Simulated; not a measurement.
# Pt2H8K4, r2SCAN: a self-consistent calculation at fixed positions

Program: an electronic-structure code (development build), plane waves with its own PAW datasets. The cell is strained, with displaced atoms. It was generated, and needn't be a real material.

## Input

Lengths are in Å, energies in eV and positions fractional. Keys for the starting density, mixing and convergence are left out.

```yaml
crystal:
  lattice:
    - [5.542211, 0.102674, 0.132288]
    - [0.102674, 5.366206, -0.014608]
    - [0.191607, -0.021158, 8.384125]
  atoms:
    - { symbol: Pt, position: [0.999947, 0.996228, 0.999918] }
    - { symbol: Pt, position: [0.49642, 0.504748, 0.500704] }
    - { symbol: H, position: [0.201642, 0.20348, 0.000353] }
    - { symbol: H, position: [0.294949, 0.703615, 0.497326] }
    - { symbol: H, position: [0.797893, 0.795335, 0.000675] }
    - { symbol: H, position: [0.698754, 0.30825, 0.501592] }
    - { symbol: H, position: [0.000109, 0.003018, 0.195868] }
    - { symbol: H, position: [0.503194, 0.505262, 0.695455] }
    - { symbol: H, position: [0.495549, 0.497574, 0.301999] }
    - { symbol: H, position: [0.004366, 0.001999, 0.806433] }
    - { symbol: K, position: [0.996828, 0.500143, 0.249363] }
    - { symbol: K, position: [0.99621, 0.497403, 0.751288] }
    - { symbol: K, position: [0.495921, 0.005676, 0.250001] }
    - { symbol: K, position: [0.49365, 0.998678, 0.747975] }
kpoints:
  mp_grid: { grid: [3, 4, 2], shift: [0.0, 0.5, 0.0] }
magnetization:
  spin_polarized: false
scf:
  occupations: { method: fermi_dirac }
  lower_state_search: "off"
hamiltonian:
  pseudopotentials: { kind: paw }
  xc: r2scan
basis:
  ecutwfc: 500
```

## Result

- Free energy: -31377.4162 eV per cell, -2241.2440 eV per atom (its zero depends on the PAW datasets)
- Energy extrapolated to zero smearing: -31377.4162 eV per cell
- Valence electrons: 80
- k-points at the start of the run: 12
- Spin: not polarised

Electrons near each atom are the smooth valence density's integral over a sphere (radii in Å: Pt 1.40, H 0.66, K 1.40). The spheres may overlap, only waves up to 11 Å⁻¹ are summed, and the values aren't ionic charges.

| Atom | Electrons |
|---|---|
| Pt 1 | 17.50 |
| Pt 2 | 17.61 |
| H 3 | 0.74 |
| H 4 | 0.80 |
| H 5 | 0.75 |
| H 6 | 0.81 |
| H 7 | 0.72 |
| H 8 | 0.73 |
| H 9 | 0.71 |
| H 10 | 0.74 |
| K 11 | 7.84 |
| K 12 | 7.84 |
| K 13 | 7.84 |
| K 14 | 7.84 |

Long-wave Fourier components of the smooth valence density, as its integral over the cell times exp(-iG·r), in electrons:

| h k l | d, Å | Re | Im |
|---|---|---|---|
| 0 0 1 | 8.377 | 0.02 | 0.05 |
| 1 0 0 | 5.535 | 0.02 | -0.55 |
| 0 1 0 | 5.363 | -0.07 | 0.54 |
| 1 0 1 | 4.721 | 31.8 | 0.29 |
| 0 1 -1 | 4.530 | 31.1 | -0.08 |
| 1 0 -1 | 4.521 | 31.1 | 0.39 |
| 0 1 1 | 4.503 | 30.6 | -0.18 |
| 0 0 2 | 4.189 | 2.81 | -0.22 |
| 1 1 0 | 3.927 | 5.70 | -0.46 |
| 1 -1 0 | 3.781 | 5.51 | -0.41 |
| 1 1 1 | 3.595 | -2.51 | 0.47 |
| 1 1 -1 | 3.517 | -3.58 | 0.34 |
| 1 -1 1 | 3.494 | 2.81 | -0.82 |
| 1 0 2 | 3.418 | 0.09 | 0.22 |

This state isn't known to be the ground state.
